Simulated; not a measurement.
# Ru2Tb2Si2, r2SCAN: a self-consistent calculation at fixed positions

Program: an electronic-structure code (development build), plane waves with its own PAW datasets. The cell is a known structure type with other elements put in, then strained and with its atoms displaced. It was generated, and needn't be a real material.

## Input

Lengths are in Å, energies in eV and positions fractional. Keys for the starting density, mixing and convergence are left out.

```yaml
crystal:
  lattice:
    - [4.156997, -0.005225, 0.009976]
    - [-0.005225, 4.247587, -0.003664]
    - [0.016386, -0.006018, 6.931821]
  atoms:
    - { symbol: Ru, position: [0.84508, 0.247199, 0.024637] }
    - { symbol: Ru, position: [0.193579, 0.736272, 0.012632] }
    - { symbol: Tb, position: [0.286585, 0.242825, 0.715959] }
    - { symbol: Tb, position: [0.727576, 0.737794, 0.322656] }
    - { symbol: Si, position: [0.22379, 0.229147, 0.188351] }
    - { symbol: Si, position: [0.714985, 0.753048, 0.856491] }
kpoints:
  mp_grid: { grid: [4, 4, 3], shift: [0.5, 0.5, 0.5] }
magnetization:
  spin_polarized: false
scf:
  occupations: { method: fermi_dirac, width: 0.0779 }
  lower_state_search: standard
hamiltonian:
  pseudopotentials: { kind: paw }
  xc: r2scan
basis:
  ecutwfc: 500
```

## Result

- Free energy: -32963.9979 eV per cell, -5493.9997 eV per atom (its zero depends on the PAW datasets)
- Energy extrapolated to zero smearing: -32963.8869 eV per cell
- Valence electrons: 78
- k-points at the start of the run: 24
- Spin: not polarised

Electrons near each atom are the smooth valence density's integral over a sphere (radii in Å: Ru 1.40, Tb 1.40, Si 1.40). The spheres may overlap, only waves up to 11 Å⁻¹ are summed, and the values aren't ionic charges.

| Atom | Electrons |
|---|---|
| Ru 1 | 15.89 |
| Ru 2 | 15.71 |
| Tb 3 | 16.85 |
| Tb 4 | 16.83 |
| Si 5 | 4.53 |
| Si 6 | 3.87 |

Long-wave Fourier components of the smooth valence density, as its integral over the cell times exp(-iG·r), in electrons:

| h k l | d, Å | Re | Im |
|---|---|---|---|
| 0 0 1 | 6.932 | 21.0 | -2.49 |
| 0 1 0 | 4.248 | -0.94 | -0.08 |
| 1 0 0 | 4.157 | 5.79 | -1.15 |
| 0 1 -1 | 3.624 | -21.2 | -3.88 |
| 0 1 1 | 3.619 | 20.5 | -1.18 |
| 1 0 1 | 3.572 | 33.4 | -7.09 |
| 1 0 -1 | 3.558 | -10.3 | -0.83 |
| 0 0 2 | 3.466 | -0.08 | 0.24 |
| 1 -1 0 | 2.975 | 7.56 | 1.01 |
| 1 1 0 | 2.967 | -7.89 | -2.16 |
| 1 -1 1 | 2.738 | -17.9 | 5.38 |
| 1 1 1 | 2.730 | 16.8 | -3.28 |
| 1 -1 -1 | 2.729 | -25.8 | 1.06 |
| 1 1 -1 | 2.726 | 26.0 | 1.93 |

This state isn't known to be the ground state.
